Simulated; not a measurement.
# Ni3Se2, HSE06: a self-consistent calculation at fixed positions

Program: an electronic-structure code (development build), plane waves with its own PAW datasets. The cell is a crystal's, with a point defect. It was generated, and needn't be a real material.

## Input

Lengths are in Å, energies in eV and positions fractional. Keys for the starting density, mixing and convergence are left out.

```yaml
crystal:
  lattice:
    - [4.152595, -0.01363, 0.007642]
    - [-0.060737, 4.165313, -0.002637]
    - [-0.039311, -0.05019, 4.224899]
  atoms:
    - { symbol: Ni, position: [0.233423, 0.277567, 0.240124], spin: 2.0 }
    - { symbol: Se, position: [0.751003, 0.748586, 0.785228], spin: 0.0 }
    - { symbol: Ni, position: [0.515986, 0.273187, 0.689552], spin: -2.0 }
    - { symbol: Ni, position: [0.724097, 0.521421, 0.245408], spin: 2.0 }
    - { symbol: Se, position: [0.236682, 0.807036, 0.523218], spin: 0.0 }
kpoints:
  mp_grid: { grid: [4, 4, 4], shift: [0, 0, 0] }
magnetization:
  spin_polarized: true
scf:
  occupations: { method: fermi_dirac, width: 0.0217 }
hamiltonian:
  pseudopotentials: { kind: paw }
  xc: hse06
basis:
  ecutwfc: 420
```

## Result

- Free energy: -28451.5105 eV per cell, -5690.3021 eV per atom (its zero depends on the PAW datasets)
- Energy extrapolated to zero smearing: -28451.5100 eV per cell
- Valence electrons: 86
- k-points at the start of the run: 36
- Spin: collinear
- Total spin moment of the cell: about 0.3 μB

Electrons near each atom are the smooth valence density's integral over a sphere (radii in Å: Ni 1.38, Se 1.40). The spheres may overlap, only waves up to 11 Å⁻¹ are summed, and the values aren't ionic charges. The spin moments are the program's own, from other spheres that don't overlap.

| Atom | Electrons | Spin moment, μB |
|---|---|---|
| Ni 1 | 17.85 | 0.79 |
| Se 2 | 15.60 | -0.01 |
| Ni 3 | 18.13 | -0.69 |
| Ni 4 | 18.17 | 0.30 |
| Se 5 | 15.50 | -0.03 |

Long-wave Fourier components of the smooth valence density, as its integral over the cell times exp(-iG·r), in electrons:

| h k l | d, Å | Re | Im |
|---|---|---|---|
| 0 0 1 | 4.225 | -14.2 | -2.21 |
| 0 1 0 | 4.165 | -15.8 | -3.67 |
| 1 0 0 | 4.152 | -15.1 | 1.54 |
| 0 1 -1 | 2.985 | 7.47 | -17.8 |
| 1 0 -1 | 2.973 | 14.4 | 23.6 |
| 1 -1 0 | 2.967 | 18.7 | -27.7 |
| 1 0 1 | 2.950 | -6.04 | 0.51 |
| 0 1 1 | 2.948 | -14.5 | 11.1 |
| 1 1 0 | 2.914 | -10.1 | -2.36 |
| 1 -1 1 | 2.432 | 14.6 | 1.38 |
| 1 -1 -1 | 2.424 | 7.28 | 15.1 |
| 1 1 -1 | 2.415 | 9.09 | -8.90 |
| 1 1 1 | 2.383 | -34.0 | 4.52 |
| 0 0 2 | 2.112 | -29.4 | -8.44 |

This state isn't known to be the ground state.
